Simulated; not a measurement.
# Rh2Ga6, HSE06: a self-consistent calculation at fixed positions

Program: an electronic-structure code (development build), plane waves with its own PAW datasets. The cell is strained, with displaced atoms. It was generated, and needn't be a real material.

## Input

Lengths are in Å, energies in eV and positions fractional. Keys for the starting density, mixing and convergence are left out.

```yaml
crystal:
  lattice:
    - [3.274049, 0.002732, -0.00059]
    - [1.633126, -4.652703, 0.000793]
    - [0.001554, 0.002009, -8.603693]
  atoms:
    - { symbol: Rh, position: [0.155858, 0.537009, 0.630248] }
    - { symbol: Rh, position: [0.869437, 0.452749, 0.141147] }
    - { symbol: Ga, position: [0.661261, 0.714841, 0.438125] }
    - { symbol: Ga, position: [0.329633, 0.217529, 0.917939] }
    - { symbol: Ga, position: [0.957826, 0.079347, 0.638771] }
    - { symbol: Ga, position: [0.983629, 0.978732, 0.11412] }
    - { symbol: Ga, position: [0.678575, 0.691455, 0.8477] }
    - { symbol: Ga, position: [0.535628, 0.267637, 0.329106] }
kpoints:
  mp_grid: { grid: [4, 3, 1], shift: [0, 0, 0] }
magnetization:
  spin_polarized: false
scf:
  occupations: { method: cold, width: 0.0296 }
hamiltonian:
  pseudopotentials: { kind: paw }
  xc: hse06
basis:
  ecutwfc: 420
```

## Result

The hybrid ran on the mesh above. Its free energy and density were then corrected to a 6×4×2 mesh, by adding the change that a PBE run showed between the two meshes.

- Free energy: -35512.3726 eV per cell, -4439.0466 eV per atom (its zero depends on the PAW datasets)
- Valence electrons: 112
- k-points at the start of the run: 7
- Spin: not polarised

Electrons near each atom are the smooth valence density's integral over a sphere (radii in Å: Rh 1.40, Ga 1.40). The spheres may overlap, only waves up to 11 Å⁻¹ are summed, and the values aren't ionic charges.

| Atom | Electrons |
|---|---|
| Rh 1 | 16.57 |
| Rh 2 | 16.55 |
| Ga 3 | 12.20 |
| Ga 4 | 12.20 |
| Ga 5 | 11.95 |
| Ga 6 | 12.27 |
| Ga 7 | 12.13 |
| Ga 8 | 12.26 |

Long-wave Fourier components of the smooth valence density, as the integral over the cell of the density times exp(-iG·r), in electrons:

| h k l | d, Å | Re | Im |
|---|---|---|---|
| 0 0 1 | 8.604 | 1.06 | 1.24 |
| 0 1 0 | 4.654 | -11.8 | -5.32 |
| 0 0 2 | 4.302 | -0.35 | -12.2 |
| 0 1 -1 | 4.094 | 13.8 | -8.56 |
| 0 1 1 | 4.093 | -3.67 | -7.57 |
| 0 1 -2 | 3.160 | 6.73 | 4.88 |
| 0 1 2 | 3.158 | 1.14 | 5.79 |
| 1 0 0 | 3.090 | 9.53 | 12.4 |
| 1 1 0 | 3.087 | -9.56 | -1.36 |
| 1 0 1 | 2.909 | 17.2 | 3.47 |
| 1 0 -1 | 2.908 | -8.81 | -3.84 |
| 1 1 1 | 2.906 | -8.32 | -17.1 |
| 1 1 -1 | 2.905 | -3.40 | -1.85 |
| 0 0 3 | 2.868 | -1.33 | 2.62 |

This state isn't known to be the ground state.
